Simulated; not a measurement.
# PrInAg2, PBE: a self-consistent calculation at fixed positions

Program: an electronic-structure code (development build), plane waves with its own PAW datasets. The cell is a known structure type with other elements put in, then strained and with its atoms displaced. It was generated, and needn't be a real material.

## Input

Lengths are in Å, energies in eV and positions fractional. Keys for the starting density, mixing and convergence are left out.

```yaml
crystal:
  lattice:
    - [0.019718, 3.404846, 3.413235]
    - [3.439002, 0.022835, 3.410118]
    - [3.449304, 3.412032, 0.012533]
  atoms:
    - { symbol: Pr, position: [0.006772, 0.034384, 0.983541] }
    - { symbol: In, position: [0.510525, 0.541598, 0.466765] }
    - { symbol: Ag, position: [0.191029, 0.292627, 0.241062] }
    - { symbol: Ag, position: [0.767302, 0.760833, 0.715201] }
kpoints:
  mp_grid: { grid: [5, 5, 5], shift: [0.5, 0.5, 0.0] }
magnetization:
  spin_polarized: false
scf:
  occupations: { method: fermi_dirac }
  lower_state_search: "off"
hamiltonian:
  pseudopotentials: { kind: paw }
  xc: pbe
basis:
  ecutwfc: 420
```

## Result

- Free energy: -27713.6043 eV per cell, -6928.4011 eV per atom (its zero depends on the PAW datasets)
- Energy extrapolated to zero smearing: -27713.3919 eV per cell
- Valence electrons: 64
- k-points at the start of the run: 63
- Spin: not polarised

Electrons near each atom are the smooth valence density's integral over a sphere (radii in Å: Pr 1.40, In 1.40, Ag 1.40). The spheres may overlap, only waves up to 11 Å⁻¹ are summed, and the values aren't ionic charges.

| Atom | Electrons |
|---|---|
| Pr 1 | 10.59 |
| In 2 | 11.61 |
| Ag 3 | 18.28 |
| Ag 4 | 18.25 |

Long-wave Fourier components of the smooth valence density, as its integral over the cell times exp(-iG·r), in electrons:

| h k l | d, Å | Re | Im |
|---|---|---|---|
| 1 1 1 | 3.961 | -3.31 | -0.28 |
| 0 0 1 | 3.942 | -3.79 | -1.46 |
| 1 0 0 | 3.931 | 5.41 | 1.20 |
| 0 1 0 | 3.926 | -4.35 | 1.24 |
| 0 1 1 | 3.434 | -12.1 | -0.37 |
| 1 1 0 | 3.405 | -12.9 | -3.39 |
| 1 0 1 | 3.397 | -11.3 | -5.60 |
| 1 1 2 | 2.426 | 30.2 | 5.29 |
| 1 2 1 | 2.421 | 30.0 | -5.03 |
| 1 0 -1 | 2.415 | 29.4 | -2.31 |
| 2 1 1 | 2.410 | 29.0 | 2.72 |
| 1 -1 0 | 2.405 | 28.3 | 7.58 |
| 0 1 -1 | 2.400 | 28.7 | -10.1 |
| 1 2 2 | 2.075 | -4.48 | -0.02 |

This state isn't known to be the ground state.
